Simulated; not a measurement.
# Ta2P2, PBE: a self-consistent calculation at fixed positions

Program: an electronic-structure code (development build), plane waves with its own PAW datasets. The cell is strained, with displaced atoms. It was generated, and needn't be a real material.

## Input

Lengths are in Å, energies in eV and positions fractional. Keys for the starting density, mixing and convergence are left out.

```yaml
crystal:
  lattice:
    - [0.078787, 3.360918, 0.09691]
    - [3.468092, 0.078787, -0.034549]
    - [1.832526, 1.554116, -5.524954]
  atoms:
    - { symbol: Ta, position: [0.002245, 0.008281, 0.001219] }
    - { symbol: Ta, position: [0.742595, 0.257127, 0.496104] }
    - { symbol: P, position: [0.491427, 0.507868, 0.004578] }
    - { symbol: P, position: [0.260031, 0.748714, 0.487501] }
kpoints:
  mp_grid: { grid: [6, 6, 3], shift: [0.0, 0.5, 0.5] }
magnetization:
  spin_polarized: false
scf:
  occupations: { method: fermi_dirac }
hamiltonian:
  pseudopotentials: { kind: paw }
  xc: pbe
basis:
  ecutwfc: 420
```

## Result

- Free energy: -21376.5459 eV per cell, -5344.1365 eV per atom (its zero depends on the PAW datasets)
- Energy extrapolated to zero smearing: -21376.5099 eV per cell
- Valence electrons: 36
- k-points at the start of the run: 54
- Spin: not polarised

Electrons near each atom are the smooth valence density's integral over a sphere (radii in Å: Ta 1.40, P 1.39). The spheres may overlap, only waves up to 11 Å⁻¹ are summed, and the values aren't ionic charges.

| Atom | Electrons |
|---|---|
| Ta 1 | 11.44 |
| Ta 2 | 11.44 |
| P 3 | 5.07 |
| P 4 | 5.08 |

Long-wave Fourier components of the smooth valence density, as its integral over the cell times exp(-iG·r), in electrons:

| h k l | d, Å | Re | Im |
|---|---|---|---|
| 0 0 1 | 5.548 | 0.01 | -0.72 |
| 0 1 1 | 3.329 | 5.53 | 4.93 |
| 0 1 0 | 3.286 | 4.76 | -5.39 |
| 1 0 0 | 3.264 | 4.65 | 4.91 |
| 1 0 1 | 3.159 | 5.47 | -5.18 |
| 0 0 2 | 2.774 | 14.9 | 0.35 |
| 1 0 -1 | 2.561 | 4.43 | -4.28 |
| 0 1 2 | 2.558 | 3.92 | -4.36 |
| 0 1 -1 | 2.501 | 4.30 | 3.80 |
| 1 1 1 | 2.469 | -0.01 | -0.54 |
| 1 0 2 | 2.414 | 3.44 | 3.66 |
| 1 -1 0 | 2.355 | 0.02 | -0.10 |
| 1 1 0 | 2.279 | 10.3 | -0.32 |
| 1 1 2 | 2.233 | 9.81 | -0.10 |

This state isn't known to be the ground state.
